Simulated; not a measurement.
# HSnGaCa, a composed functional: a self-consistent calculation at fixed positions

Program: an electronic-structure code (development build), plane waves with its own PAW datasets. The cell is a known structure type with other elements put in, at an estimated volume, with no exact symmetry. It was generated, and needn't be a real material.

## Input

Lengths are in Å, energies in eV and positions fractional. Keys for the starting density, mixing and convergence are left out.

```yaml
crystal:
  lattice:
    - [2.17105193, 3.81028298, -0.0198324]
    - [-2.22016518, 3.83863842, -0.13566993]
    - [0.13123021, -0.10170941, 5.26221788]
  atoms:
    - { symbol: H, position: [0.665385, 0.669359, 0.974613] }
    - { symbol: Sn, position: [0.332121, 0.328533, 0.452158] }
    - { symbol: Ga, position: [0.664295, 0.654623, 0.612092] }
    - { symbol: Ca, position: [0.001523, 0.996821, 0.994146] }
kpoints:
  mp_grid: { grid: [5, 5, 4], shift: [0.5, 0.0, 0.0] }
magnetization:
  spin_polarized: false
scf:
  occupations: { method: fermi_dirac, width: 0.1172 }
  lower_state_search: "off"
hamiltonian:
  pseudopotentials: { kind: paw }
  xc: { exchange: r2scan, correlation: pbesol }
basis:
  ecutwfc: 500
```

## Result

- Free energy: -11686.2101 eV per cell, -2921.5525 eV per atom (its zero depends on the PAW datasets)
- Energy extrapolated to zero smearing: -11686.2085 eV per cell
- Valence electrons: 38
- k-points at the start of the run: 51
- Spin: not polarised

Electrons near each atom are the smooth valence density's integral over a sphere (radii in Å: H 0.66, Sn 1.40, Ga 1.40, Ca 1.40). The spheres may overlap, only waves up to 11 Å⁻¹ are summed, and the values aren't ionic charges.

| Atom | Electrons |
|---|---|
| H 1 | 0.63 |
| Sn 2 | 12.35 |
| Ga 3 | 12.12 |
| Ca 4 | 8.30 |

Long-wave Fourier components of the smooth valence density, as its integral over the cell times exp(-iG·r), in electrons:

| h k l | d, Å | Re | Im |
|---|---|---|---|
| 0 0 1 | 5.254 | -10.9 | 4.36 |
| 0 1 0 | 3.824 | -4.27 | 0.61 |
| 1 1 0 | 3.822 | -3.43 | -1.58 |
| 1 0 0 | 3.786 | -3.98 | 0.86 |
| 0 1 -1 | 3.190 | 20.8 | 4.14 |
| 1 1 -1 | 3.150 | 4.96 | -0.01 |
| 1 0 1 | 3.108 | 5.47 | -0.15 |
| 1 0 -1 | 3.037 | 20.0 | 3.08 |
| 1 1 1 | 3.035 | 19.9 | -1.89 |
| 0 1 1 | 3.002 | 5.63 | -0.12 |
| 0 0 2 | 2.627 | 12.9 | -3.77 |
| 0 1 -2 | 2.233 | -8.01 | -5.54 |
| 1 2 0 | 2.214 | 17.9 | 1.75 |
| 1 1 -2 | 2.206 | 10.1 | 1.01 |

This state isn't known to be the ground state.
